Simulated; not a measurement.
# NiPt2, PBE: a self-consistent calculation at fixed positions

Program: an electronic-structure code (development build), plane waves with its own PAW datasets. The cell is a known structure type with other elements put in, at an estimated volume. It was generated, and needn't be a real material.

## Input

Lengths are in Å, energies in eV and positions fractional. Keys for the starting density, mixing and convergence are left out.

```yaml
crystal:
  lattice:
    - [0.0, 3.093911, 0.0]
    - [3.093911, 0.0, 0.0]
    - [1.546955, 1.546955, -5.371976]
  atoms:
    - { symbol: Ni, position: [0.0, 0.0, 0.0] }
    - { symbol: Pt, position: [0.34, 0.34, 0.32] }
    - { symbol: Pt, position: [0.66, 0.66, 0.68] }
kpoints:
  mp_grid: { grid: [6, 6, 4], shift: [0.0, 0.0, 0.5] }
magnetization:
  spin_polarized: false
scf:
  occupations: { method: gaussian, width: 0.0104 }
  lower_state_search: "off"
hamiltonian:
  pseudopotentials: { kind: paw }
  xc: pbe
basis:
  ecutwfc: 420
```

## Result

- Free energy: -30884.8612 eV per cell, -10294.9537 eV per atom (its zero depends on the PAW datasets)
- Energy extrapolated to zero smearing: -30884.8608 eV per cell
- Valence electrons: 54
- k-points at the start of the run: 42
- Spin: not polarised

Electrons near each atom are the smooth valence density's integral over a sphere (radii in Å: Ni 1.38, Pt 1.40). The spheres may overlap, only waves up to 11 Å⁻¹ are summed, and the values aren't ionic charges.

| Atom | Electrons |
|---|---|
| Ni 1 | 17.32 |
| Pt 2 | 16.67 |
| Pt 3 | 16.67 |

Long-wave Fourier components of the smooth valence density, as its integral over the cell times exp(-iG·r), in electrons:

| h k l | d, Å | Re | Im |
|---|---|---|---|
| 0 0 1 | 5.372 | 3.37 | 0.00 |
| 0 1 0 | 2.973 | 2.00 | 0.00 |
| 0 1 1 | 2.973 | 2.00 | 0.00 |
| 1 0 0 | 2.973 | 2.00 | 0.00 |
| 1 0 1 | 2.973 | 2.00 | 0.00 |
| 0 0 2 | 2.686 | 0.47 | 0.00 |
| 0 1 2 | 2.341 | 27.9 | 0.00 |
| 0 1 -1 | 2.341 | 27.9 | 0.00 |
| 1 0 2 | 2.341 | 27.9 | 0.00 |
| 1 0 -1 | 2.341 | 27.9 | 0.00 |
| 1 1 1 | 2.188 | 26.0 | 0.00 |
| 1 -1 0 | 2.188 | 26.0 | 0.00 |
| 1 1 2 | 2.026 | 5.03 | 0.00 |
| 1 1 0 | 2.026 | 5.03 | 0.00 |

This state isn't known to be the ground state.
